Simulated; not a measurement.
# Sr12O11N, r2SCAN: a self-consistent calculation at fixed positions

Program: an electronic-structure code (development build), plane waves with its own PAW datasets. The cell is a crystal's, with a point defect. It was generated, and needn't be a real material.

## Input

Lengths are in Å, energies in eV and positions fractional. Keys for the starting density, mixing and convergence are left out.

```yaml
crystal:
  lattice:
    - [0.0, 5.17137812, 5.17137812]
    - [5.17137812, 0.0, 5.17137812]
    - [7.75706718, 7.75706718, 0.0]
  atoms:
    - { symbol: Sr, position: [0.0, 0.0, 0.0] }
    - { symbol: Sr, position: [0.0, 0.0, 0.333333333] }
    - { symbol: Sr, position: [0.003861178, 0.003861178, 0.664092548] }
    - { symbol: Sr, position: [0.003861178, 0.496138822, 0.002574119] }
    - { symbol: Sr, position: [0.0, 0.5, 0.333333333] }
    - { symbol: Sr, position: [0.003861178, 0.496138822, 0.664092548] }
    - { symbol: Sr, position: [0.496138822, 0.003861178, 0.002574119] }
    - { symbol: Sr, position: [0.5, 0.0, 0.333333333] }
    - { symbol: Sr, position: [0.496138822, 0.003861178, 0.664092548] }
    - { symbol: Sr, position: [0.496138822, 0.496138822, 0.002574119] }
    - { symbol: Sr, position: [0.5, 0.5, 0.333333333] }
    - { symbol: Sr, position: [0.5, 0.5, 0.666666667] }
    - { symbol: O, position: [0.25, 0.25, 0.166666667] }
    - { symbol: O, position: [0.25, 0.25, 0.5] }
    - { symbol: O, position: [0.25, 0.25, 0.833333333] }
    - { symbol: O, position: [0.25, 0.75, 0.166666667] }
    - { symbol: O, position: [0.25, 0.75, 0.5] }
    - { symbol: O, position: [0.25, 0.75, 0.833333333] }
    - { symbol: O, position: [0.75, 0.25, 0.166666667] }
    - { symbol: O, position: [0.75, 0.25, 0.5] }
    - { symbol: O, position: [0.75, 0.25, 0.833333333] }
    - { symbol: O, position: [0.75, 0.75, 0.166666667] }
    - { symbol: O, position: [0.75, 0.75, 0.5] }
    - { symbol: "N", position: [0.75, 0.75, 0.833333333], spin: 1.0 }
kpoints:
  mp_grid: { grid: [3, 3, 2], shift: [0.5, 0.5, 0.0] }
magnetization:
  spin_polarized: true
scf:
  occupations: { method: fermi_dirac }
hamiltonian:
  pseudopotentials: { kind: paw }
  xc: r2scan
basis:
  ecutwfc: 500
```

## Result

- Free energy: -49337.8793 eV per cell, -2055.7450 eV per atom (its zero depends on the PAW datasets)
- Energy extrapolated to zero smearing: -49337.8771 eV per cell
- Valence electrons: 191
- k-points at the start of the run: 8
- Spin: collinear
- Total spin moment of the cell: about 1.0 μB

Electrons near each atom are the smooth valence density's integral over a sphere (radii in Å: Sr 1.40, O 0.95, N 1.02). The spheres may overlap, only waves up to 11 Å⁻¹ are summed, and the values aren't ionic charges. The spin moments are the program's own, from other spheres that don't overlap.

| Atom | Electrons | Spin moment, μB |
|---|---|---|
| Sr 1 | 8.12 | 0.00 |
| Sr 2 | 8.12 | 0.00 |
| Sr 3 | 8.14 | 0.00 |
| Sr 4 | 8.13 | 0.01 |
| Sr 5 | 8.12 | 0.00 |
| Sr 6 | 8.13 | 0.01 |
| Sr 7 | 8.13 | 0.01 |
| Sr 8 | 8.12 | 0.00 |
| Sr 9 | 8.13 | 0.01 |
| Sr 10 | 8.14 | 0.00 |
| Sr 11 | 8.12 | 0.00 |
| Sr 12 | 8.12 | 0.00 |
| O 13 | 5.67 | 0.01 |
| O 14 | 5.67 | 0.01 |
| O 15 | 5.66 | 0.00 |
| O 16 | 5.66 | 0.00 |
| O 17 | 5.66 | 0.00 |
| O 18 | 5.66 | 0.01 |
| O 19 | 5.66 | 0.00 |
| O 20 | 5.66 | 0.00 |
| O 21 | 5.66 | 0.01 |
| O 22 | 5.66 | 0.01 |
| O 23 | 5.66 | 0.01 |
| N 24 | 4.64 | 0.79 |

Long-wave Fourier components of the smooth valence density, as its integral over the cell times exp(-iG·r), in electrons:

| h k l | d, Å | Re | Im |
|---|---|---|---|
| 0 0 1 | 8.957 | -0.87 | -1.51 |
| 1 1 1 | 6.334 | 0.95 | 1.64 |
| 0 1 0 | 5.971 | 0.00 | -2.20 |
| 0 1 1 | 5.971 | 1.29 | -0.74 |
| 1 0 0 | 5.971 | 0.00 | -2.20 |
| 1 0 1 | 5.971 | 1.29 | -0.74 |
| 1 1 0 | 5.171 | 1.12 | 0.00 |
| 1 1 2 | 5.171 | -0.99 | 1.72 |
| 0 0 2 | 4.479 | 1.10 | -1.90 |
| 0 1 2 | 4.345 | 0.68 | 0.39 |
| 0 1 -1 | 4.345 | -1.51 | -0.87 |
| 1 0 2 | 4.345 | 0.68 | 0.39 |
| 1 0 -1 | 4.345 | -1.51 | -0.87 |
| 1 1 -1 | 3.657 | 0.43 | -0.74 |

This state isn't known to be the ground state.
